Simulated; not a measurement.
# P2Rh4, a composed functional: a self-consistent calculation at fixed positions

Program: an electronic-structure code (development build), plane waves with its own PAW datasets. The cell is strained, with displaced atoms. It was generated, and needn't be a real material.

## Input

Lengths are in Å, energies in eV and positions fractional. Keys for the starting density, mixing and convergence are left out.

```yaml
crystal:
  lattice:
    - [-2.660928, 5.472307, 2.643006]
    - [2.699204, -0.025904, 2.733091]
    - [2.661085, 2.730125, 0.012214]
  atoms:
    - { symbol: P, position: [0.982284, 0.955007, 0.993338] }
    - { symbol: P, position: [0.482913, 0.532523, 0.984664] }
    - { symbol: Rh, position: [0.126712, 0.39255, 0.238374] }
    - { symbol: Rh, position: [0.656942, 0.912263, 0.19432] }
    - { symbol: Rh, position: [0.380613, 0.159213, 0.733474] }
    - { symbol: Rh, position: [0.860135, 0.581812, 0.814846] }
kpoints:
  mp_grid: { grid: [3, 6, 6], shift: [0.5, 0.5, 0.0] }
magnetization:
  spin_polarized: false
scf:
  occupations: { method: methfessel_paxton, width: 0.0151 }
  lower_state_search: "off"
hamiltonian:
  pseudopotentials: { kind: paw }
  xc: { exchange: r2scan, correlation: pbesol }
basis:
  ecutwfc: 500
```

## Result

- Free energy: -27218.6033 eV per cell, -4536.4339 eV per atom (its zero depends on the PAW datasets)
- Energy extrapolated to zero smearing: -27218.6033 eV per cell
- Valence electrons: 78
- k-points at the start of the run: 54
- Spin: not polarised

Electrons near each atom are the smooth valence density's integral over a sphere (radii in Å: P 1.39, Rh 1.40). The spheres may overlap, only waves up to 11 Å⁻¹ are summed, and the values aren't ionic charges.

| Atom | Electrons |
|---|---|
| P 1 | 6.31 |
| P 2 | 5.77 |
| Rh 3 | 16.84 |
| Rh 4 | 17.07 |
| Rh 5 | 16.76 |
| Rh 6 | 17.05 |

Long-wave Fourier components of the smooth valence density, as the integral over the cell of the density times exp(-iG·r), in electrons:

| h k l | d, Å | Re | Im |
|---|---|---|---|
| 1 0 0 | 6.190 | 0.83 | 3.15 |
| 0 1 0 | 3.293 | -3.05 | -4.15 |
| 1 0 1 | 3.290 | 2.73 | 3.24 |
| 0 1 1 | 3.241 | 0.92 | 2.42 |
| 1 -1 0 | 3.165 | 2.36 | 0.56 |
| 1 1 1 | 3.125 | 3.01 | 0.88 |
| 0 0 1 | 3.105 | 11.6 | -0.01 |
| 2 0 0 | 3.095 | -2.21 | 1.49 |
| 2 0 1 | 2.739 | -36.6 | 2.78 |
| 1 1 0 | 2.704 | -34.5 | 4.74 |
| 1 -1 -1 | 2.670 | -35.2 | -0.16 |
| 2 -1 0 | 2.503 | -2.91 | -0.25 |
| 2 1 1 | 2.487 | 0.23 | 3.47 |
| 1 0 -1 | 2.445 | 1.32 | 8.28 |

This state isn't known to be the ground state.
